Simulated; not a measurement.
# CdGe, a composed functional: a self-consistent calculation at fixed positions

Program: an electronic-structure code (development build), plane waves with its own PAW datasets. The cell is a known structure type with other elements put in, at an estimated volume, with no exact symmetry. It was generated, and needn't be a real material.

## Input

Lengths are in Å, energies in eV and positions fractional. Keys for the starting density, mixing and convergence are left out.

```yaml
crystal:
  lattice:
    - [-0.06121255, 2.77083861, 2.80502846]
    - [2.80260831, -0.07282391, 2.81663883]
    - [2.77297585, 2.75281852, -0.04319245]
  atoms:
    - { symbol: Cd, position: [0.044448, 0.996548, 0.001616] }
    - { symbol: Ge, position: [0.236045, 0.300097, 0.249282] }
kpoints:
  mp_grid: { grid: [6, 6, 6], shift: [0.0, 0.5, 0.5] }
magnetization:
  spin_polarized: false
scf:
  occupations: { method: fermi_dirac }
  lower_state_search: "off"
hamiltonian:
  pseudopotentials: { kind: paw }
  xc: { exchange: { rpw86: 0.82, rpbe: 0.18 }, correlation: vwn5 }
basis:
  ecutwfc: 420
```

## Result

- Free energy: -12705.4715 eV per cell, -6352.7358 eV per atom (its zero depends on the PAW datasets)
- Energy extrapolated to zero smearing: -12705.4528 eV per cell
- Valence electrons: 34
- k-points at the start of the run: 108
- Spin: not polarised

Electrons near each atom are the smooth valence density's integral over a sphere (radii in Å: Cd 1.40, Ge 1.40). The spheres may overlap, only waves up to 11 Å⁻¹ are summed, and the values aren't ionic charges.

| Atom | Electrons |
|---|---|
| Cd 1 | 19.19 |
| Ge 2 | 13.21 |

Long-wave Fourier components of the smooth valence density, as its integral over the cell times exp(-iG·r), in electrons:

| h k l | d, Å | Re | Im |
|---|---|---|---|
| 0 1 0 | 3.296 | 11.1 | -9.38 |
| 1 0 0 | 3.277 | 14.6 | -14.1 |
| 0 0 1 | 3.249 | 14.2 | -10.3 |
| 1 1 1 | 3.183 | 15.7 | 6.07 |
| 1 1 0 | 2.832 | 3.36 | -1.18 |
| 0 1 1 | 2.817 | 3.97 | 3.00 |
| 1 0 1 | 2.797 | 3.00 | -4.51 |
| 1 -1 0 | 2.018 | 15.7 | 0.12 |
| 0 1 -1 | 2.010 | 16.2 | -2.00 |
| 1 0 -1 | 2.009 | 16.3 | -1.85 |
| 1 2 1 | 1.986 | 15.1 | -5.92 |
| 2 1 1 | 1.971 | 14.9 | -5.68 |
| 1 1 2 | 1.953 | 15.6 | -4.00 |
| 1 -1 -1 | 1.716 | 4.59 | 3.75 |

This state isn't known to be the ground state.
